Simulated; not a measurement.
# Pd2Os2, r2SCAN: a self-consistent calculation at fixed positions

Program: an electronic-structure code (development build), plane waves with its own PAW datasets. The cell is a known structure type with other elements put in, at an estimated volume. It was generated, and needn't be a real material.

## Input

Lengths are in Å, energies in eV and positions fractional. Keys for the starting density, mixing and convergence are left out.

```yaml
crystal:
  lattice:
    - [1.703192, 2.950015, 0.0]
    - [-1.703192, 2.950015, 0.0]
    - [0.0, 0.0, 4.61563]
  atoms:
    - { symbol: Pd, position: [0.3333, 0.3334, 0.25] }
    - { symbol: Pd, position: [0.6666, 0.6667, 0.75] }
    - { symbol: Os, position: [0.0, 0.0, 0.0] }
    - { symbol: Os, position: [0.0, 0.0, 0.5] }
kpoints:
  mp_grid: { grid: [6, 6, 4], shift: [0.0, 0.0, 0.0] }
magnetization:
  spin_polarized: false
scf:
  occupations: { method: fermi_dirac }
  lower_state_search: "off"
hamiltonian:
  pseudopotentials: { kind: paw }
  xc: r2scan
basis:
  ecutwfc: 500
```

## Result

- Free energy: -36752.8041 eV per cell, -9188.2010 eV per atom (its zero depends on the PAW datasets)
- Energy extrapolated to zero smearing: -36752.7552 eV per cell
- Valence electrons: 68
- k-points at the start of the run: 39
- Spin: not polarised

Electrons near each atom are the smooth valence density's integral over a sphere (radii in Å: Pd 1.40, Os 1.40). The spheres may overlap, only waves up to 11 Å⁻¹ are summed, and the values aren't ionic charges.

| Atom | Electrons |
|---|---|
| Pd 1 | 19.09 |
| Pd 2 | 19.09 |
| Os 3 | 16.70 |
| Os 4 | 16.70 |

Long-wave Fourier components of the smooth valence density, as its integral over the cell times exp(-iG·r), in electrons:

| h k l | d, Å | Re | Im |
|---|---|---|---|
| 0 1 0 | 2.950 | 6.52 | 0.00 |
| 1 0 0 | 2.950 | 6.52 | 0.00 |
| 1 1 0 | 2.950 | 6.52 | 0.00 |
| 0 1 1 | 2.486 | -16.9 | 0.01 |
| 0 1 -1 | 2.486 | 16.9 | -0.01 |
| 1 0 1 | 2.486 | -16.9 | -0.01 |
| 1 0 -1 | 2.486 | 16.9 | 0.01 |
| 1 1 1 | 2.486 | 16.9 | 0.00 |
| 1 1 -1 | 2.486 | -16.9 | 0.00 |
| 0 0 2 | 2.308 | -4.72 | 0.00 |
| 0 1 2 | 1.818 | 14.7 | 0.00 |
| 0 1 -2 | 1.818 | 14.7 | 0.00 |
| 1 0 2 | 1.818 | 14.7 | 0.00 |
| 1 0 -2 | 1.818 | 14.7 | 0.00 |

This state isn't known to be the ground state.
